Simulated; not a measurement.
# Nb2Sn2Sr2, r2SCAN: a self-consistent calculation at fixed positions

Program: an electronic-structure code (development build), plane waves with its own PAW datasets. The cell is a known structure type with other elements put in, at an estimated volume. It was generated, and needn't be a real material.

## Input

Lengths are in Å, energies in eV and positions fractional. Keys for the starting density, mixing and convergence are left out.

```yaml
crystal:
  lattice:
    - [4.78952433, 0.0, 0.0]
    - [0.0, 4.78952433, 0.0]
    - [0.0, 0.0, 7.96009438]
  atoms:
    - { symbol: Nb, position: [0.0, 0.0, 0.0] }
    - { symbol: Nb, position: [0.5, 0.5, 0.0] }
    - { symbol: Sn, position: [0.0, 0.5, 0.667] }
    - { symbol: Sn, position: [0.5, 0.0, 0.333] }
    - { symbol: Sr, position: [0.0, 0.5, 0.206] }
    - { symbol: Sr, position: [0.5, 0.0, 0.794] }
kpoints:
  mp_grid: { grid: [4, 4, 3], shift: [0.0, 0.0, 0.0] }
magnetization:
  spin_polarized: false
scf:
  occupations: { method: fermi_dirac }
  lower_state_search: "off"
hamiltonian:
  pseudopotentials: { kind: paw }
  xc: r2scan
basis:
  ecutwfc: 500
```

## Result

- Free energy: -28308.6726 eV per cell, -4718.1121 eV per atom (its zero depends on the PAW datasets)
- Energy extrapolated to zero smearing: -28308.5676 eV per cell
- Valence electrons: 74
- k-points at the start of the run: 12
- Spin: not polarised

Electrons near each atom are the smooth valence density's integral over a sphere (radii in Å: Nb 1.40, Sn 1.40, Sr 1.40). The spheres may overlap, only waves up to 11 Å⁻¹ are summed, and the values aren't ionic charges.

| Atom | Electrons |
|---|---|
| Nb 1 | 11.21 |
| Nb 2 | 11.21 |
| Sn 3 | 12.08 |
| Sn 4 | 12.08 |
| Sr 5 | 8.26 |
| Sr 6 | 8.26 |

Long-wave Fourier components of the smooth valence density, as its integral over the cell times exp(-iG·r), in electrons:

| h k l | d, Å | Re | Im |
|---|---|---|---|
| 0 0 1 | 7.960 | 15.5 | 0.00 |
| 0 1 1 | 4.104 | 0.00 | -5.73 |
| 0 1 -1 | 4.104 | 0.00 | 5.73 |
| 1 0 1 | 4.104 | 0.00 | 5.73 |
| 1 0 -1 | 4.104 | 0.00 | -5.73 |
| 0 0 2 | 3.980 | -2.99 | 0.00 |
| 1 1 0 | 3.387 | -13.1 | 0.00 |
| 1 -1 0 | 3.387 | -13.1 | 0.00 |
| 1 1 1 | 3.116 | 19.7 | 0.00 |
| 1 1 -1 | 3.116 | 19.7 | 0.00 |
| 1 -1 1 | 3.116 | 19.7 | 0.00 |
| 1 -1 -1 | 3.116 | 19.7 | 0.00 |
| 0 1 2 | 3.061 | 0.00 | 19.1 |
| 0 1 -2 | 3.061 | 0.00 | -19.1 |

This state isn't known to be the ground state.
